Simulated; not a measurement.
# S4Ba2Cu2, a composed functional: a self-consistent calculation at fixed positions

Program: an electronic-structure code (development build), plane waves with its own PAW datasets. The cell is a known structure type with other elements put in, then strained and with its atoms displaced. It was generated, and needn't be a real material.

## Input

Lengths are in Å, energies in eV and positions fractional. Keys for the starting density, mixing and convergence are left out.

```yaml
crystal:
  lattice:
    - [4.435287, -0.009579, 0.006733]
    - [-0.009579, 4.403646, -0.061474]
    - [0.013516, -0.123406, 9.038109]
  atoms:
    - { symbol: S, position: [0.751435, 0.253091, 0.503826] }
    - { symbol: S, position: [0.270966, 0.761878, 0.488265] }
    - { symbol: S, position: [0.262465, 0.284801, 0.157081] }
    - { symbol: S, position: [0.747454, 0.737691, 0.856876] }
    - { symbol: Ba, position: [0.272905, 0.25752, 0.796257] }
    - { symbol: Ba, position: [0.742659, 0.772672, 0.18101] }
    - { symbol: Cu, position: [0.243902, 0.241645, 0.403107] }
    - { symbol: Cu, position: [0.74461, 0.747656, 0.576235] }
kpoints:
  mp_grid: { grid: [3, 3, 1], shift: [0, 0, 0] }
magnetization:
  spin_polarized: false
scf:
  occupations: { method: cold, width: 0.0476 }
hamiltonian:
  pseudopotentials: { kind: paw }
  xc: { preset: r2scan0, exx: 0.122 }
basis:
  ecutwfc: 500
```

## Result

The hybrid ran on the mesh above. Its free energy and density were then corrected to a 4×4×2 mesh, by adding the change that an r2SCAN run showed between the two meshes.

- Free energy: -28822.6497 eV per cell, -3602.8312 eV per atom (its zero depends on the PAW datasets)
- Valence electrons: 82
- k-points at the start of the run: 5
- Spin: not polarised

Electrons near each atom are the smooth valence density's integral over a sphere (radii in Å: S 1.32, Ba 1.40, Cu 1.40). The spheres may overlap, only waves up to 11 Å⁻¹ are summed, and the values aren't ionic charges.

| Atom | Electrons |
|---|---|
| S 1 | 5.43 |
| S 2 | 5.43 |
| S 3 | 5.44 |
| S 4 | 5.39 |
| Ba 5 | 7.36 |
| Ba 6 | 7.39 |
| Cu 7 | 18.87 |
| Cu 8 | 18.80 |

Long-wave Fourier components of the smooth valence density, as its integral over the cell times exp(-iG·r), in electrons:

| h k l | d, Å | Re | Im |
|---|---|---|---|
| 0 0 1 | 9.036 | -29.6 | -2.17 |
| 0 0 2 | 4.518 | 12.2 | 1.38 |
| 1 0 0 | 4.435 | -1.95 | 0.13 |
| 0 1 0 | 4.402 | 0.15 | 0.06 |
| 0 1 -1 | 4.001 | 11.9 | 0.98 |
| 1 0 1 | 3.986 | -13.9 | -0.98 |
| 1 0 -1 | 3.977 | 13.7 | 0.72 |
| 0 1 1 | 3.915 | -14.1 | -1.11 |
| 0 1 -2 | 3.197 | -24.6 | 3.80 |
| 1 0 2 | 3.170 | 26.2 | 5.54 |
| 1 0 -2 | 3.160 | -25.7 | 3.74 |
| 1 -1 0 | 3.131 | 37.0 | 0.77 |
| 1 1 0 | 3.118 | -36.8 | -1.14 |
| 0 1 2 | 3.110 | 25.2 | 5.34 |

This state isn't known to be the ground state.
